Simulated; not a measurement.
# YCl6LiCs2, a composed functional: a self-consistent calculation at fixed positions

Program: an electronic-structure code (development build), plane waves with its own PAW datasets. The cell is strained, with displaced atoms. It was generated, and needn't be a real material.

## Input

Lengths are in Å, energies in eV and positions fractional. Keys for the starting density, mixing and convergence are left out.

```yaml
crystal:
  lattice:
    - [-0.006763, 5.259865, 5.298926]
    - [5.218811, -0.00573, 5.297893]
    - [5.216591, 5.256612, -0.00351]
  atoms:
    - { symbol: "Y", position: [0.997769, 0.012951, 0.96715] }
    - { symbol: Cl, position: [0.720447, 0.253728, 0.269917] }
    - { symbol: Cl, position: [0.316333, 0.693243, 0.229299] }
    - { symbol: Cl, position: [0.218044, 0.764153, 0.77111] }
    - { symbol: Cl, position: [0.736946, 0.232946, 0.759893] }
    - { symbol: Cl, position: [0.241928, 0.339016, 0.671451] }
    - { symbol: Cl, position: [0.791136, 0.690095, 0.230287] }
    - { symbol: Li, position: [0.461249, 0.536844, 0.524631] }
    - { symbol: Cs, position: [0.258257, 0.238961, 0.272018] }
    - { symbol: Cs, position: [0.780902, 0.736155, 0.761015] }
kpoints:
  mp_grid: { grid: [3, 3, 3], shift: [0.5, 0.5, 0.0] }
magnetization:
  spin_polarized: false
scf:
  occupations: { method: fermi_dirac, width: 0.0252 }
  lower_state_search: "off"
hamiltonian:
  pseudopotentials: { kind: paw }
  xc: { exchange: { rpw86: 0.64, pbe: 0.36 }, correlation: vwn5 }
basis:
  ecutwfc: 420
```

## Result

- Free energy: -22332.7357 eV per cell, -2233.2736 eV per atom (its zero depends on the PAW datasets)
- Energy extrapolated to zero smearing: -22332.7357 eV per cell
- Valence electrons: 74
- k-points at the start of the run: 14
- Spin: not polarised

Electrons near each atom are the smooth valence density's integral over a sphere (radii in Å: Y 1.40, Cl 1.28, Li 1.40, Cs 1.40). The spheres may overlap, only waves up to 11 Å⁻¹ are summed, and the values aren't ionic charges.

| Atom | Electrons |
|---|---|
| Y 1 | 8.84 |
| Cl 2 | 6.25 |
| Cl 3 | 6.26 |
| Cl 4 | 6.38 |
| Cl 5 | 6.30 |
| Cl 6 | 6.28 |
| Cl 7 | 6.26 |
| Li 8 | 2.75 |
| Cs 9 | 6.69 |
| Cs 10 | 6.70 |

Long-wave Fourier components of the smooth valence density, as its integral over the cell times exp(-iG·r), in electrons:

| h k l | d, Å | Re | Im |
|---|---|---|---|
| 1 0 0 | 6.079 | 6.14 | -0.20 |
| 0 1 0 | 6.077 | -0.45 | 0.00 |
| 0 0 1 | 6.074 | 4.63 | 1.34 |
| 1 1 1 | 6.068 | 4.19 | 1.19 |
| 1 1 0 | 5.300 | 10.2 | 4.49 |
| 1 0 1 | 5.261 | 9.13 | 9.14 |
| 0 1 1 | 5.221 | 8.35 | 7.84 |
| 0 1 -1 | 3.735 | 9.90 | 1.30 |
| 2 1 1 | 3.733 | 7.50 | 1.37 |
| 1 0 -1 | 3.721 | 7.91 | -1.56 |
| 1 2 1 | 3.718 | 8.60 | 2.32 |
| 1 -1 0 | 3.709 | 7.10 | 0.86 |
| 1 1 2 | 3.703 | 6.36 | 3.13 |
| 2 1 0 | 3.190 | 1.14 | -0.71 |

This state isn't known to be the ground state.
